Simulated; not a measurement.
# As2K6, a composed functional: a self-consistent calculation at fixed positions

Program: an electronic-structure code (development build), plane waves with its own PAW datasets. The cell is a known structure type with other elements put in, then strained and with its atoms displaced. It was generated, and needn't be a real material.

## Input

Lengths are in Å, energies in eV and positions fractional. Keys for the starting density, mixing and convergence are left out.

```yaml
crystal:
  lattice:
    - [2.948357, 5.137237, 0.029137]
    - [-2.797583, 5.050188, 0.088527]
    - [-0.104879, 0.119967, 10.404169]
  atoms:
    - { symbol: As, position: [0.36001, 0.286101, 0.266744] }
    - { symbol: As, position: [0.63523, 0.630888, 0.719869] }
    - { symbol: K, position: [0.32853, 0.351055, 0.587469] }
    - { symbol: K, position: [0.641184, 0.692641, 0.062714] }
    - { symbol: K, position: [0.358449, 0.293765, 0.941558] }
    - { symbol: K, position: [0.725176, 0.67913, 0.436539] }
    - { symbol: K, position: [0.011599, 0.022131, 0.253121] }
    - { symbol: K, position: [0.009066, 0.004197, 0.749628] }
kpoints:
  mp_grid: { grid: [4, 4, 2], shift: [0.5, 0.0, 0.5] }
magnetization:
  spin_polarized: false
scf:
  occupations: { method: gaussian, width: 0.1217 }
  lower_state_search: "off"
hamiltonian:
  pseudopotentials: { kind: paw }
  xc: { exchange: { rpw86: 0.43, b88: 0.57 }, correlation: vwn5 }
basis:
  ecutwfc: 420
```

## Result

- Free energy: -19242.0781 eV per cell, -2405.2598 eV per atom (its zero depends on the PAW datasets)
- Energy extrapolated to zero smearing: -19242.0781 eV per cell
- Valence electrons: 84
- k-points at the start of the run: 16
- Spin: not polarised

Electrons near each atom are the smooth valence density's integral over a sphere (radii in Å: As 1.40, K 1.40). The spheres may overlap, only waves up to 11 Å⁻¹ are summed, and the values aren't ionic charges.

| Atom | Electrons |
|---|---|
| As 1 | 13.94 |
| As 2 | 13.98 |
| K 3 | 7.86 |
| K 4 | 7.84 |
| K 5 | 7.85 |
| K 6 | 7.88 |
| K 7 | 7.87 |
| K 8 | 7.88 |

Long-wave Fourier components of the smooth valence density, as its integral over the cell times exp(-iG·r), in electrons:

| h k l | d, Å | Re | Im |
|---|---|---|---|
| 0 0 1 | 10.400 | -3.84 | 0.71 |
| 0 0 2 | 5.200 | -21.5 | -3.42 |
| 1 1 0 | 5.091 | -12.0 | -2.70 |
| 1 0 0 | 5.068 | -16.5 | -0.42 |
| 0 1 0 | 4.939 | -9.62 | -3.82 |
| 1 1 1 | 4.616 | 14.7 | 6.59 |
| 1 0 -1 | 4.568 | 7.95 | -0.54 |
| 1 0 1 | 4.544 | -11.7 | -3.19 |
| 1 1 -1 | 4.531 | -11.2 | -7.62 |
| 0 1 1 | 4.513 | -8.48 | -7.89 |
| 0 1 -1 | 4.411 | 16.1 | 4.62 |
| 1 1 2 | 3.681 | -18.8 | 1.24 |
| 1 0 -2 | 3.642 | -7.47 | -0.54 |
| 0 1 2 | 3.635 | -3.02 | 9.43 |

This state isn't known to be the ground state.
